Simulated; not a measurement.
# Sn20Li8, r2SCAN: a self-consistent calculation at fixed positions

Program: an electronic-structure code (development build), plane waves with its own PAW datasets. The cell is a crystal's, with a point defect. It was generated, and needn't be a real material.

## Input

Lengths are in Å, energies in eV and positions fractional. Keys for the starting density, mixing and convergence are left out.

```yaml
crystal:
  lattice:
    - [9.978205, -0.34631, 0.159251]
    - [-0.297872, 10.08486, 2.80555]
    - [0.096877, -0.191978, 6.242263]
  atoms:
    - { symbol: Sn, position: [0.300641, 0.432625, 0.280245] }
    - { symbol: Sn, position: [0.297219, 0.425911, 0.786259] }
    - { symbol: Sn, position: [0.56787, 0.289838, 0.360148] }
    - { symbol: Sn, position: [0.564198, 0.292237, 0.854743] }
    - { symbol: Sn, position: [0.709245, 0.565545, 0.212545] }
    - { symbol: Sn, position: [0.701026, 0.568266, 0.722424] }
    - { symbol: Sn, position: [0.437711, 0.701951, 0.144023] }
    - { symbol: Sn, position: [0.435632, 0.707021, 0.641437] }
    - { symbol: Sn, position: [0.798406, 0.072346, 0.461717] }
    - { symbol: Li, position: [0.793478, 0.067659, 0.956608] }
    - { symbol: Sn, position: [0.064916, 0.207632, 0.403883] }
    - { symbol: Sn, position: [0.069358, 0.202181, 0.899855] }
    - { symbol: Sn, position: [0.207225, 0.934151, 0.037104] }
    - { symbol: Sn, position: [0.207073, 0.932011, 0.535719] }
    - { symbol: Sn, position: [0.934746, 0.797002, 0.097476] }
    - { symbol: Sn, position: [0.933765, 0.788844, 0.596029] }
    - { symbol: Li, position: [0.179977, 0.66606, 0.421183] }
    - { symbol: Li, position: [0.18555, 0.667381, 0.914636] }
    - { symbol: Li, position: [0.324994, 0.174569, 0.166824] }
    - { symbol: Li, position: [0.330548, 0.164754, 0.668269] }
    - { symbol: Li, position: [0.826122, 0.3258, 0.084023] }
    - { symbol: Li, position: [0.823578, 0.330712, 0.587901] }
    - { symbol: Li, position: [0.664936, 0.828685, 0.343697] }
    - { symbol: Sn, position: [0.675731, 0.829525, 0.826548] }
    - { symbol: Sn, position: [0.997564, 0.500987, 0.251202] }
    - { symbol: Sn, position: [0.997785, 0.501551, 0.760741] }
    - { symbol: Sn, position: [0.50077, 0.001356, 0.987109] }
    - { symbol: Sn, position: [0.496086, 0.99642, 0.486034] }
kpoints:
  mp_grid: { grid: [2, 2, 3], shift: [0.0, 0.5, 0.0] }
magnetization:
  spin_polarized: false
scf:
  occupations: { method: fermi_dirac, width: 0.1151 }
  lower_state_search: "off"
hamiltonian:
  pseudopotentials: { kind: paw }
  xc: r2scan
basis:
  ecutwfc: 500
```

## Result

- Free energy: -122415.8539 eV per cell, -4371.9948 eV per atom (its zero depends on the PAW datasets)
- Energy extrapolated to zero smearing: -122415.6008 eV per cell
- Valence electrons: 304
- k-points at the start of the run: 6
- Spin: not polarised

Electrons near each atom are the smooth valence density's integral over a sphere (radii in Å: Sn 1.40, Li 1.40). The spheres may overlap, only waves up to 11 Å⁻¹ are summed, and the values aren't ionic charges.

| Atom | Electrons |
|---|---|
| Sn 1 | 12.22 |
| Sn 2 | 12.22 |
| Sn 3 | 12.24 |
| Sn 4 | 12.25 |
| Sn 5 | 12.24 |
| Sn 6 | 12.25 |
| Sn 7 | 12.26 |
| Sn 8 | 12.28 |
| Sn 9 | 12.24 |
| Li 10 | 2.55 |
| Sn 11 | 12.22 |
| Sn 12 | 12.21 |
| Sn 13 | 12.24 |
| Sn 14 | 12.24 |
| Sn 15 | 12.23 |
| Sn 16 | 12.24 |
| Li 17 | 2.67 |
| Li 18 | 2.67 |
| Li 19 | 2.66 |
| Li 20 | 2.68 |
| Li 21 | 2.66 |
| Li 22 | 2.68 |
| Li 23 | 2.68 |
| Sn 24 | 12.33 |
| Sn 25 | 12.28 |
| Sn 26 | 12.29 |
| Sn 27 | 12.32 |
| Sn 28 | 12.33 |

Long-wave Fourier components of the smooth valence density, as its integral over the cell times exp(-iG·r), in electrons:

| h k l | d, Å | Re | Im |
|---|---|---|---|
| 0 1 0 | 10.149 | -4.28 | 12.6 |
| 1 0 0 | 9.958 | -8.93 | -0.51 |
| 1 -1 0 | 7.359 | 3.25 | -2.86 |
| 1 1 0 | 6.880 | -20.3 | -8.33 |
| 0 0 1 | 6.060 | -3.89 | 6.62 |
| 0 1 1 | 5.859 | -15.2 | 9.41 |
| 1 0 1 | 5.290 | -8.88 | -9.22 |
| 0 2 0 | 5.074 | 6.08 | 12.4 |
| 1 0 -1 | 5.071 | 1.08 | 0.08 |
| 1 1 1 | 5.066 | -9.26 | -15.6 |
| 1 -1 -1 | 5.034 | 8.96 | -11.2 |
| 2 0 0 | 4.979 | 21.6 | -9.41 |
| 0 1 -1 | 4.727 | 0.49 | 4.50 |
| 1 -2 0 | 4.649 | -17.8 | -7.49 |

This state isn't known to be the ground state.
